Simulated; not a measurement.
# Br4La4S4, PBE: a self-consistent calculation at fixed positions

Program: an electronic-structure code (development build), plane waves with its own PAW datasets. The cell is a known structure type with other elements put in, then strained and with its atoms displaced. It was generated, and needn't be a real material.

## Input

Lengths are in Å, energies in eV and positions fractional. Keys for the starting density, mixing and convergence are left out.

```yaml
crystal:
  lattice:
    - [6.894812, 0.061885, 0.014831]
    - [-1.046233, 6.959373, -0.018975]
    - [0.015066, -0.017154, 7.080605]
  atoms:
    - { symbol: Br, position: [0.072014, 0.302467, 0.109147] }
    - { symbol: Br, position: [0.910199, 0.251423, 0.599397] }
    - { symbol: Br, position: [0.935698, 0.701344, 0.886775] }
    - { symbol: Br, position: [0.112922, 0.771525, 0.40833] }
    - { symbol: La, position: [0.313741, 0.208577, 0.484581] }
    - { symbol: La, position: [0.65795, 0.271152, 0.965756] }
    - { symbol: La, position: [0.681992, 0.758833, 0.542528] }
    - { symbol: La, position: [0.333394, 0.694831, 0.036497] }
    - { symbol: S, position: [0.555726, 0.977484, 0.210239] }
    - { symbol: S, position: [0.459804, 0.511358, 0.687477] }
    - { symbol: S, position: [0.456466, 0.00938, 0.770788] }
    - { symbol: S, position: [0.580018, 0.493231, 0.278705] }
kpoints:
  mp_grid: { grid: [3, 3, 3], shift: [0.0, 0.5, 0.0] }
magnetization:
  spin_polarized: false
scf:
  occupations: { method: fermi_dirac }
  lower_state_search: "off"
hamiltonian:
  pseudopotentials: { kind: paw }
  xc: pbe
basis:
  ecutwfc: 420
```

## Result

- Free energy: -39764.8943 eV per cell, -3313.7412 eV per atom (its zero depends on the PAW datasets)
- Energy extrapolated to zero smearing: -39764.8943 eV per cell
- Valence electrons: 96
- k-points at the start of the run: 14
- Spin: not polarised

Electrons near each atom are the smooth valence density's integral over a sphere (radii in Å: Br 1.40, La 1.40, S 1.32). The spheres may overlap, only waves up to 11 Å⁻¹ are summed, and the values aren't ionic charges.

| Atom | Electrons |
|---|---|
| Br 1 | 6.12 |
| Br 2 | 6.11 |
| Br 3 | 6.13 |
| Br 4 | 6.11 |
| La 5 | 8.20 |
| La 6 | 8.27 |
| La 7 | 8.35 |
| La 8 | 8.20 |
| S 9 | 5.44 |
| S 10 | 5.62 |
| S 11 | 5.51 |
| S 12 | 5.45 |

Long-wave Fourier components of the smooth valence density, as its integral over the cell times exp(-iG·r), in electrons:

| h k l | d, Å | Re | Im |
|---|---|---|---|
| 0 0 1 | 7.080 | -1.77 | 1.45 |
| 0 1 0 | 6.968 | -4.40 | 0.43 |
| 1 0 0 | 6.827 | -15.2 | 0.36 |
| 1 -1 0 | 5.258 | -2.74 | -0.56 |
| 0 1 -1 | 4.979 | -4.60 | -0.88 |
| 0 1 1 | 4.955 | -3.73 | -0.20 |
| 1 0 1 | 4.923 | -5.62 | 0.46 |
| 1 0 -1 | 4.906 | 4.60 | 1.01 |
| 1 1 0 | 4.568 | -0.98 | -1.65 |
| 1 -1 1 | 4.234 | -15.2 | 2.52 |
| 1 -1 -1 | 4.208 | -19.5 | 1.47 |
| 1 1 -1 | 3.840 | 10.1 | 4.75 |
| 1 1 1 | 3.837 | 7.62 | 2.05 |
| 0 0 2 | 3.540 | 10.5 | -3.92 |

This state isn't known to be the ground state.
